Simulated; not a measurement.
# Ru2C2O6, BLYP +U: a self-consistent calculation at fixed positions

Program: an electronic-structure code (development build), plane waves with its own PAW datasets. The cell is a known structure type with other elements put in, at an estimated volume. It was generated, and needn't be a real material.

## Input

Lengths are in Å, energies in eV and positions fractional. Keys for the starting density, mixing and convergence are left out.

```yaml
crystal:
  lattice:
    - [4.858078, 0.0, 0.0]
    - [-2.429039, 4.207221, 0.0]
    - [0.0, -2.804811, 5.22679]
  atoms:
    - { symbol: Ru, position: [0.0, 0.0, 0.0] }
    - { symbol: Ru, position: [0.5, 0.0, 0.5] }
    - { symbol: C, position: [0.25, 0.5, 0.75] }
    - { symbol: C, position: [0.75, 0.5, 0.25] }
    - { symbol: O, position: [0.5181, 0.5, 0.75] }
    - { symbol: O, position: [0.25, 0.7681, 0.75] }
    - { symbol: O, position: [0.9819, 0.2319, 0.75] }
    - { symbol: O, position: [0.4819, 0.5, 0.25] }
    - { symbol: O, position: [0.75, 0.2319, 0.25] }
    - { symbol: O, position: [0.0181, 0.7681, 0.25] }
kpoints:
  mp_grid: { grid: [5, 5, 4], shift: [0.0, 0.5, 0.5] }
magnetization:
  spin_polarized: false
scf:
  occupations: { method: fermi_dirac }
hamiltonian:
  pseudopotentials: { kind: paw }
  xc: blyp
  hubbard:
    projectors: all-electron-ortho-atomic
    sites: [{ species: Ru, l: d, u_eff: 3.68 }]
    double_counting: amf
basis:
  ecutwfc: 420
```

## Result

- Free energy: -15703.5532 eV per cell, -1570.3553 eV per atom (its zero depends on the PAW datasets)
- Energy extrapolated to zero smearing: -15703.5532 eV per cell
- Valence electrons: 76
- k-points at the start of the run: 30
- Spin: not polarised

Electrons near each atom are the smooth valence density's integral over a sphere (radii in Å: Ru 1.40, C 1.06, O 0.95). The spheres may overlap, only waves up to 11 Å⁻¹ are summed, and the values aren't ionic charges.

| Atom | Electrons |
|---|---|
| Ru 1 | 14.74 |
| Ru 2 | 14.74 |
| C 3 | 5.75 |
| C 4 | 5.75 |
| O 5 | 5.94 |
| O 6 | 5.94 |
| O 7 | 5.94 |
| O 8 | 5.94 |
| O 9 | 5.94 |
| O 10 | 5.94 |

Eigenvalues of the Hubbard occupation matrices (for one spin):

- Ru 1 4d: 0.19 0.19 0.99 0.99 0.99
- Ru 2 4d: 0.19 0.19 0.99 0.99 0.99

Long-wave Fourier components of the smooth valence density, as its integral over the cell times exp(-iG·r), in electrons:

| h k l | d, Å | Re | Im |
|---|---|---|---|
| 0 1 0 | 3.707 | 9.89 | 0.00 |
| 1 0 -1 | 3.707 | 9.89 | 0.00 |
| 1 -1 1 | 3.707 | 9.89 | 0.00 |
| 0 1 -2 | 2.868 | 28.8 | 0.00 |
| 1 0 1 | 2.868 | 28.8 | 0.00 |
| 1 -1 -1 | 2.868 | 28.8 | 0.00 |
| 0 0 2 | 2.613 | -10.7 | 0.00 |
| 1 1 -1 | 2.429 | 9.32 | 0.00 |
| 1 -2 1 | 2.429 | 9.32 | 0.00 |
| 2 -1 0 | 2.429 | 9.32 | 0.00 |
| 1 1 0 | 2.203 | 15.0 | 0.00 |
| 1 1 -2 | 2.203 | -15.0 | 0.00 |
| 1 -2 0 | 2.203 | -15.0 | 0.00 |
| 1 -2 2 | 2.203 | 15.0 | 0.00 |

This state isn't known to be the ground state.
